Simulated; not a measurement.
# Cu4S3K, PBE +U: a self-consistent calculation at fixed positions

Program: an electronic-structure code (development build), plane waves with its own PAW datasets. The cell is a known structure type with other elements put in, then strained and with its atoms displaced. It was generated, and needn't be a real material.

## Input

Lengths are in Å, energies in eV and positions fractional. Keys for the starting density, mixing and convergence are left out.

```yaml
crystal:
  lattice:
    - [4.033475, 0.069642, -0.067212]
    - [0.069642, 3.960558, -0.087064]
    - [-0.162561, -0.210576, 9.16021]
  atoms:
    - { symbol: Cu, position: [0.98547, 0.544309, 0.15048], spin: 1, spin_axis: [0.23057, 0.61149, -0.75691] }
    - { symbol: Cu, position: [0.499985, 0.062262, 0.143602], spin: 1, spin_axis: [0.15349, 0.69939, 0.69807] }
    - { symbol: Cu, position: [0.96682, 0.47364, 0.821316], spin: 1, spin_axis: [0.51957, -0.75688, 0.39646] }
    - { symbol: Cu, position: [0.552324, 0.969516, 0.877567], spin: 1, spin_axis: [-0.85218, 0.16543, -0.49642] }
    - { symbol: S, position: [0.508647, 0.497591, 0.999891] }
    - { symbol: S, position: [0.006873, 0.982454, 0.314547] }
    - { symbol: S, position: [0.061204, 0.011817, 0.688751] }
    - { symbol: K, position: [0.463767, 0.471634, 0.490043] }
kpoints:
  mp_grid: { grid: [5, 5, 2], shift: [0.0, 0.5, 0.5] }
magnetization:
  noncollinear: true
  spin_orbit: false
scf:
  occupations: { method: gaussian, width: 0.0593 }
hamiltonian:
  pseudopotentials: { kind: paw }
  xc: pbe
  hubbard:
    sites: [{ species: Cu, l: d, u_eff: 5.56 }]
    projectors: all-electron-ortho-atomic
basis:
  ecutwfc: 420
```

## Result

- Free energy: -30744.8987 eV per cell, -3843.1123 eV per atom (its zero depends on the PAW datasets)
- Energy extrapolated to zero smearing: -30744.8940 eV per cell
- Valence electrons: 103
- k-points at the start of the run: 50
- Spin: spinor wavefunctions, with every site's spin moment under 0.01 μB

Electrons near each atom are the smooth valence density's integral over a sphere (radii in Å: Cu 1.40, S 1.32, K 1.40). The spheres may overlap, only waves up to 11 Å⁻¹ are summed, and the values aren't ionic charges.

| Atom | Electrons |
|---|---|
| Cu 1 | 18.55 |
| Cu 2 | 18.56 |
| Cu 3 | 18.60 |
| Cu 4 | 18.65 |
| S 5 | 5.55 |
| S 6 | 5.27 |
| S 7 | 5.30 |
| K 8 | 7.84 |

Eigenvalues of the Hubbard occupation matrices (spin and orbital together):

- Cu 1 3d: 0.97 0.97 0.98 0.98 0.99 0.99 0.99 0.99 0.99 0.99
- Cu 2 3d: 0.98 0.98 0.98 0.98 0.98 0.98 0.99 0.99 0.99 0.99
- Cu 3 3d: 0.97 0.97 0.98 0.98 0.99 0.99 0.99 0.99 1.00 1.00
- Cu 4 3d: 0.97 0.97 0.98 0.98 0.99 0.99 0.99 0.99 0.99 0.99

Long-wave Fourier components of the smooth valence density, as the integral over the cell of the density times exp(-iG·r), in electrons:

| h k l | d, Å | Re | Im |
|---|---|---|---|
| 0 0 1 | 9.150 | 36.2 | -0.45 |
| 0 0 2 | 4.575 | -14.3 | -1.41 |
| 1 0 0 | 4.030 | -1.96 | 7.25 |
| 0 1 0 | 3.956 | -2.90 | -2.34 |
| 1 0 -1 | 3.734 | -0.65 | 4.74 |
| 0 1 -1 | 3.691 | 4.65 | 2.77 |
| 1 0 1 | 3.644 | -9.19 | 11.3 |
| 0 1 1 | 3.574 | 3.87 | -1.21 |
| 1 0 -2 | 3.075 | -15.7 | 0.32 |
| 0 1 -2 | 3.060 | 2.19 | -2.11 |
| 0 0 3 | 3.050 | -48.8 | -4.15 |
| 1 0 2 | 2.975 | -27.6 | -5.00 |
| 0 1 2 | 2.929 | -2.77 | 3.33 |
| 1 1 0 | 2.872 | -43.3 | 5.75 |

This state isn't known to be the ground state.
